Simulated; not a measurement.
# Pd4F6, a composed functional: a self-consistent calculation at fixed positions

Program: an electronic-structure code (development build), plane waves with its own PAW datasets. The cell is a known structure type with other elements put in, at an estimated volume. It was generated, and needn't be a real material.

## Input

Lengths are in Å, energies in eV and positions fractional. Keys for the starting density, mixing and convergence are left out.

```yaml
crystal:
  lattice:
    - [5.192329, 0.0, 0.0]
    - [2.596165, -6.393659, 0.0]
    - [1.305893, 0.0, -3.927944]
  atoms:
    - { symbol: Pd, position: [0.1086, 0.7828, 0.0] }
    - { symbol: Pd, position: [0.8914, 0.2172, 0.0] }
    - { symbol: Pd, position: [0.5, 0.5, 0.5] }
    - { symbol: Pd, position: [0.0, 0.5, 0.5] }
    - { symbol: F, position: [0.6848, 0.0, 0.526] }
    - { symbol: F, position: [0.3152, 0.0, 0.474] }
    - { symbol: F, position: [0.5526, 0.2422, 0.8188] }
    - { symbol: F, position: [0.2052, 0.2422, 0.1812] }
    - { symbol: F, position: [0.4474, 0.7578, 0.1812] }
    - { symbol: F, position: [0.7948, 0.7578, 0.8188] }
kpoints:
  mp_grid: { grid: [4, 3, 5], shift: [0.0, 0.0, 0.5] }
magnetization:
  spin_polarized: false
scf:
  occupations: { method: fermi_dirac }
  lower_state_search: "off"
hamiltonian:
  pseudopotentials: { kind: paw }
  xc: { exchange: slater, correlation: none }
basis:
  ecutwfc: 420
```

## Result

- Free energy: -31544.8095 eV per cell, -3154.4809 eV per atom (its zero depends on the PAW datasets)
- Energy extrapolated to zero smearing: -31544.6455 eV per cell
- Valence electrons: 114
- k-points at the start of the run: 31
- Spin: not polarised

Electrons near each atom are the smooth valence density's integral over a sphere (radii in Å: Pd 1.40, F 0.96). The spheres may overlap, only waves up to 11 Å⁻¹ are summed, and the values aren't ionic charges.

| Atom | Electrons |
|---|---|
| Pd 1 | 17.03 |
| Pd 2 | 17.03 |
| Pd 3 | 17.19 |
| Pd 4 | 17.19 |
| F 5 | 6.47 |
| F 6 | 6.47 |
| F 7 | 6.59 |
| F 8 | 6.59 |
| F 9 | 6.59 |
| F 10 | 6.59 |

Long-wave Fourier components of the smooth valence density, as its integral over the cell times exp(-iG·r), in electrons:

| h k l | d, Å | Re | Im |
|---|---|---|---|
| 0 1 0 | 6.394 | -11.0 | 0.00 |
| 1 0 0 | 4.598 | 9.29 | 0.00 |
| 1 1 0 | 4.598 | 9.29 | 0.00 |
| 0 0 1 | 3.928 | -1.97 | 0.00 |
| 1 1 1 | 3.546 | 6.22 | 0.00 |
| 1 0 1 | 3.546 | 6.22 | 0.00 |
| 0 1 1 | 3.347 | 19.1 | 0.00 |
| 0 1 -1 | 3.347 | 19.1 | 0.00 |
| 1 -1 0 | 3.224 | -8.97 | 0.00 |
| 1 2 0 | 3.224 | -8.97 | 0.00 |
| 0 2 0 | 3.197 | -8.61 | 0.00 |
| 1 2 1 | 2.790 | 5.77 | 0.00 |
| 1 -1 1 | 2.790 | 5.77 | 0.00 |
| 1 0 -1 | 2.629 | 29.8 | 0.00 |

This state isn't known to be the ground state.
